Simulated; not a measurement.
# Cd2Br3, BLYP: a self-consistent calculation at fixed positions

Program: an electronic-structure code (development build), plane waves with its own PAW datasets. The cell is a crystal's, with a point defect. It was generated, and needn't be a real material.

## Input

Lengths are in Å, energies in eV and positions fractional. Keys for the starting density, mixing and convergence are left out.

```yaml
crystal:
  lattice:
    - [5.791961, 3.305544, -0.027687]
    - [-1.927308, 3.29975, -0.005336]
    - [-0.01928, -2.220669, 5.995695]
  atoms:
    - { symbol: Cd, position: [0.004782, 0.017527, 0.027812] }
    - { symbol: Cd, position: [0.518287, 0.430633, 0.923578] }
    - { symbol: Br, position: [0.093257, 0.405221, 0.714412] }
    - { symbol: Br, position: [0.598694, 0.80176, 0.765544] }
    - { symbol: Br, position: [0.371524, 0.109108, 0.264151] }
kpoints:
  mp_grid: { grid: [3, 5, 3], shift: [0.5, 0.0, 0.0] }
magnetization:
  spin_polarized: false
scf:
  occupations: { method: gaussian, width: 0.1335 }
  lower_state_search: "off"
hamiltonian:
  pseudopotentials: { kind: paw }
  xc: blyp
basis:
  ecutwfc: 420
```

## Result

- Free energy: -24924.3488 eV per cell, -4984.8698 eV per atom (its zero depends on the PAW datasets)
- Energy extrapolated to zero smearing: -24924.3409 eV per cell
- Valence electrons: 61
- k-points at the start of the run: 23
- Spin: not polarised

Electrons near each atom are the smooth valence density's integral over a sphere (radii in Å: Cd 1.40, Br 1.40). The spheres may overlap, only waves up to 11 Å⁻¹ are summed, and the values aren't ionic charges.

| Atom | Electrons |
|---|---|
| Cd 1 | 18.65 |
| Cd 2 | 19.08 |
| Br 3 | 6.09 |
| Br 4 | 6.63 |
| Br 5 | 6.08 |

Long-wave Fourier components of the smooth valence density, as its integral over the cell times exp(-iG·r), in electrons:

| h k l | d, Å | Re | Im |
|---|---|---|---|
| 1 0 0 | 6.546 | -3.65 | -2.61 |
| 0 0 1 | 5.988 | 31.9 | 10.5 |
| 1 0 -1 | 4.909 | 5.53 | 9.51 |
| 1 0 1 | 4.051 | -3.36 | -4.67 |
| 0 1 -1 | 3.643 | 4.60 | 7.58 |
| 0 1 0 | 3.637 | 2.38 | -8.89 |
| 1 -1 0 | 3.275 | 25.6 | -3.24 |
| 2 0 0 | 3.273 | 30.2 | -6.88 |
| 1 1 -1 | 3.251 | 27.2 | 0.72 |
| 2 0 -1 | 3.134 | 15.2 | -9.65 |
| 1 -1 1 | 3.120 | 19.0 | -2.29 |
| 1 1 0 | 3.092 | 18.0 | 0.22 |
| 0 0 2 | 2.994 | 12.1 | 6.31 |
| 1 0 -2 | 2.943 | 9.01 | 19.5 |

This state isn't known to be the ground state.
